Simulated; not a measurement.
# In3Au3Sm3, PBE: a self-consistent calculation at fixed positions

Program: an electronic-structure code (development build), plane waves with its own PAW datasets. The cell is a known structure type with other elements put in, then strained and with its atoms displaced. It was generated, and needn't be a real material.

## Input

Lengths are in Å, energies in eV and positions fractional. Keys for the starting density, mixing and convergence are left out.

```yaml
crystal:
  lattice:
    - [3.868711, 6.718698, -0.002771]
    - [-3.915937, 6.745964, 0.002606]
    - [-0.002846, -5.0e-05, 4.118306]
  atoms:
    - { symbol: In, position: [0.747135, 0.245037, 0.979956] }
    - { symbol: In, position: [0.250402, 0.00168, 0.994912] }
    - { symbol: In, position: [0.00947, 0.749611, 0.978475] }
    - { symbol: Au, position: [0.986379, 0.011886, 0.528505] }
    - { symbol: Au, position: [0.314858, 0.329513, 0.003642] }
    - { symbol: Au, position: [0.665962, 0.662037, 0.002558] }
    - { symbol: Sm, position: [0.406402, 0.593251, 0.512917] }
    - { symbol: Sm, position: [0.604579, 0.997169, 0.482456] }
    - { symbol: Sm, position: [0.997181, 0.395212, 0.483974] }
kpoints:
  mp_grid: { grid: [3, 3, 5], shift: [0.0, 0.5, 0.0] }
magnetization:
  spin_polarized: false
scf:
  occupations: { method: fermi_dirac }
  lower_state_search: "off"
hamiltonian:
  pseudopotentials: { kind: paw }
  xc: pbe
basis:
  ecutwfc: 420
```

## Result

- Free energy: -80967.7762 eV per cell, -8996.4196 eV per atom (its zero depends on the PAW datasets)
- Energy extrapolated to zero smearing: -80966.5324 eV per cell
- Valence electrons: 144
- k-points at the start of the run: 23
- Spin: not polarised

Electrons near each atom are the smooth valence density's integral over a sphere (radii in Å: In 1.40, Au 1.40, Sm 1.40). The spheres may overlap, only waves up to 11 Å⁻¹ are summed, and the values aren't ionic charges.

| Atom | Electrons |
|---|---|
| In 1 | 11.57 |
| In 2 | 11.53 |
| In 3 | 11.53 |
| Au 4 | 18.03 |
| Au 5 | 17.89 |
| Au 6 | 17.88 |
| Sm 7 | 13.67 |
| Sm 8 | 13.68 |
| Sm 9 | 13.70 |

Long-wave Fourier components of the smooth valence density, as its integral over the cell times exp(-iG·r), in electrons:

| h k l | d, Å | Re | Im |
|---|---|---|---|
| 0 1 0 | 6.760 | 3.05 | -2.42 |
| 1 1 0 | 6.732 | 2.41 | -1.27 |
| 1 0 0 | 6.719 | 4.24 | 0.87 |
| 0 0 1 | 4.118 | 9.93 | 3.35 |
| 1 2 0 | 3.900 | 18.3 | 7.07 |
| 1 -1 0 | 3.892 | 19.6 | 7.99 |
| 2 1 0 | 3.877 | 18.8 | 0.78 |
| 0 1 1 | 3.519 | -12.4 | 2.88 |
| 0 1 -1 | 3.515 | -10.3 | -1.01 |
| 1 1 -1 | 3.513 | -12.0 | -7.07 |
| 1 0 -1 | 3.513 | -10.6 | -6.03 |
| 1 1 1 | 3.513 | -13.8 | 5.49 |
| 1 0 1 | 3.509 | -10.4 | -0.20 |
| 0 2 0 | 3.380 | 7.36 | -2.54 |

This state isn't known to be the ground state.
